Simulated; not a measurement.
# H4Y4C2, a composed functional: a self-consistent calculation at fixed positions

Program: an electronic-structure code (development build), plane waves with its own PAW datasets. The cell is strained, with displaced atoms. It was generated, and needn't be a real material.

## Input

Lengths are in Å, energies in eV and positions fractional. Keys for the starting density, mixing and convergence are left out.

```yaml
crystal:
  lattice:
    - [5.456503, 3.112969, -0.01334]
    - [-1.825397, 3.124336, -0.015208]
    - [0.001532, -0.027925, 5.99137]
  atoms:
    - { symbol: H, position: [0.162316, 0.517131, 0.620546] }
    - { symbol: H, position: [0.644762, 0.008091, 0.596776] }
    - { symbol: H, position: [0.321595, 0.990977, 0.421591] }
    - { symbol: H, position: [0.826007, 0.468223, 0.437042] }
    - { symbol: "Y", position: [0.115753, 0.47528, 0.219988] }
    - { symbol: "Y", position: [0.642778, 0.096894, 0.248942] }
    - { symbol: "Y", position: [0.33746, 0.057368, 0.792609] }
    - { symbol: "Y", position: [0.874973, 0.45551, 0.759548] }
    - { symbol: C, position: [0.008705, 0.080226, 0.97004] }
    - { symbol: C, position: [0.509472, 0.488667, 0.077829] }
kpoints:
  mp_grid: { grid: [3, 5, 3], shift: [0.0, 0.0, 0.0] }
magnetization:
  spin_polarized: false
scf:
  occupations: { method: fermi_dirac, width: 0.0164 }
  lower_state_search: "off"
hamiltonian:
  pseudopotentials: { kind: paw }
  xc: { exchange: { slater: 0.12, b88: 0.88 }, correlation: pbe }
basis:
  ecutwfc: 420
```

## Result

- Free energy: -15937.9518 eV per cell, -1593.7952 eV per atom (its zero depends on the PAW datasets)
- Energy extrapolated to zero smearing: -15937.9511 eV per cell
- Valence electrons: 56
- k-points at the start of the run: 23
- Spin: not polarised

Electrons near each atom are the smooth valence density's integral over a sphere (radii in Å: H 0.66, Y 1.40, C 1.06). The spheres may overlap, only waves up to 11 Å⁻¹ are summed, and the values aren't ionic charges.

| Atom | Electrons |
|---|---|
| H 1 | 0.70 |
| H 2 | 0.67 |
| H 3 | 0.65 |
| H 4 | 0.73 |
| Y 5 | 9.07 |
| Y 6 | 9.38 |
| Y 7 | 8.98 |
| Y 8 | 9.28 |
| C 9 | 3.90 |
| C 10 | 3.77 |

Long-wave Fourier components of the smooth valence density, as its integral over the cell times exp(-iG·r), in electrons:

| h k l | d, Å | Re | Im |
|---|---|---|---|
| 1 0 0 | 6.282 | 2.67 | -0.29 |
| 0 0 1 | 5.991 | 8.35 | -0.89 |
| 1 0 -1 | 4.345 | -1.28 | -5.39 |
| 1 0 1 | 4.326 | 2.71 | 0.73 |
| 0 1 0 | 3.618 | -1.55 | -10.5 |
| 1 -1 0 | 3.149 | -11.8 | -1.55 |
| 2 0 0 | 3.141 | 0.49 | -1.34 |
| 1 1 0 | 3.121 | -8.60 | -1.26 |
| 0 1 -1 | 3.109 | 0.48 | -4.22 |
| 0 1 1 | 3.086 | -0.55 | -0.26 |
| 0 0 2 | 2.996 | -15.0 | -0.08 |
| 1 -1 1 | 2.794 | 14.9 | 1.88 |
| 2 0 -1 | 2.787 | 22.2 | 2.13 |
| 1 -1 -1 | 2.782 | -6.01 | -1.40 |

This state isn't known to be the ground state.
